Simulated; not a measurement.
# Th4Pd2, PBE: a self-consistent calculation at fixed positions

Program: an electronic-structure code (development build), plane waves with its own PAW datasets. The cell is a known structure type with other elements put in, at an estimated volume. It was generated, and needn't be a real material.

## Input

Lengths are in Å, energies in eV and positions fractional. Keys for the starting density, mixing and convergence are left out.

```yaml
crystal:
  lattice:
    - [0.0, 0.0, 5.885813]
    - [3.666717, -3.666717, 2.942906]
    - [3.666717, 3.666717, -2.942906]
  atoms:
    - { symbol: Th, position: [0.6588, 0.5, 0.8176] }
    - { symbol: Th, position: [0.1588, 0.1824, 0.5] }
    - { symbol: Th, position: [0.3412, 0.5, 0.1824] }
    - { symbol: Th, position: [0.8412, 0.8176, 0.5] }
    - { symbol: Pd, position: [0.25, 0.0, 0.0] }
    - { symbol: Pd, position: [0.75, 0.0, 0.0] }
kpoints:
  mp_grid: { grid: [4, 4, 4], shift: [0.0, 0.0, 0.0] }
magnetization:
  spin_polarized: false
scf:
  occupations: { method: fermi_dirac, width: 0.0271 }
  lower_state_search: "off"
hamiltonian:
  pseudopotentials: { kind: paw }
  xc: pbe
basis:
  ecutwfc: 420
```

## Result

- Free energy: -66883.3760 eV per cell, -11147.2293 eV per atom (its zero depends on the PAW datasets)
- Energy extrapolated to zero smearing: -66883.3657 eV per cell
- Valence electrons: 84
- k-points at the start of the run: 13
- Spin: not polarised

Electrons near each atom are the smooth valence density's integral over a sphere (radii in Å: Th 1.40, Pd 1.40). The spheres may overlap, only waves up to 11 Å⁻¹ are summed, and the values aren't ionic charges.

| Atom | Electrons |
|---|---|
| Th 1 | 8.60 |
| Th 2 | 8.60 |
| Th 3 | 8.60 |
| Th 4 | 8.60 |
| Pd 5 | 17.38 |
| Pd 6 | 17.38 |

Long-wave Fourier components of the smooth valence density, as its integral over the cell times exp(-iG·r), in electrons:

| h k l | d, Å | Re | Im |
|---|---|---|---|
| 0 0 1 | 5.186 | 21.5 | 0.00 |
| 0 1 0 | 5.186 | 21.5 | 0.00 |
| 0 1 1 | 3.667 | 17.9 | 0.00 |
| 0 1 -1 | 3.667 | 17.9 | 0.00 |
| 2 1 -1 | 2.943 | -8.49 | 0.00 |
| 1 0 1 | 2.865 | -10.4 | 0.00 |
| 1 0 -2 | 2.865 | 10.4 | 0.00 |
| 1 1 1 | 2.865 | 10.4 | 0.00 |
| 1 1 -2 | 2.865 | -10.4 | 0.00 |
| 1 -1 0 | 2.865 | 10.4 | 0.00 |
| 1 -1 -1 | 2.865 | -10.4 | 0.00 |
| 1 2 0 | 2.865 | -10.4 | 0.00 |
| 1 2 -1 | 2.865 | 10.4 | 0.00 |
| 0 0 2 | 2.593 | 22.2 | 0.00 |

This state isn't known to be the ground state.
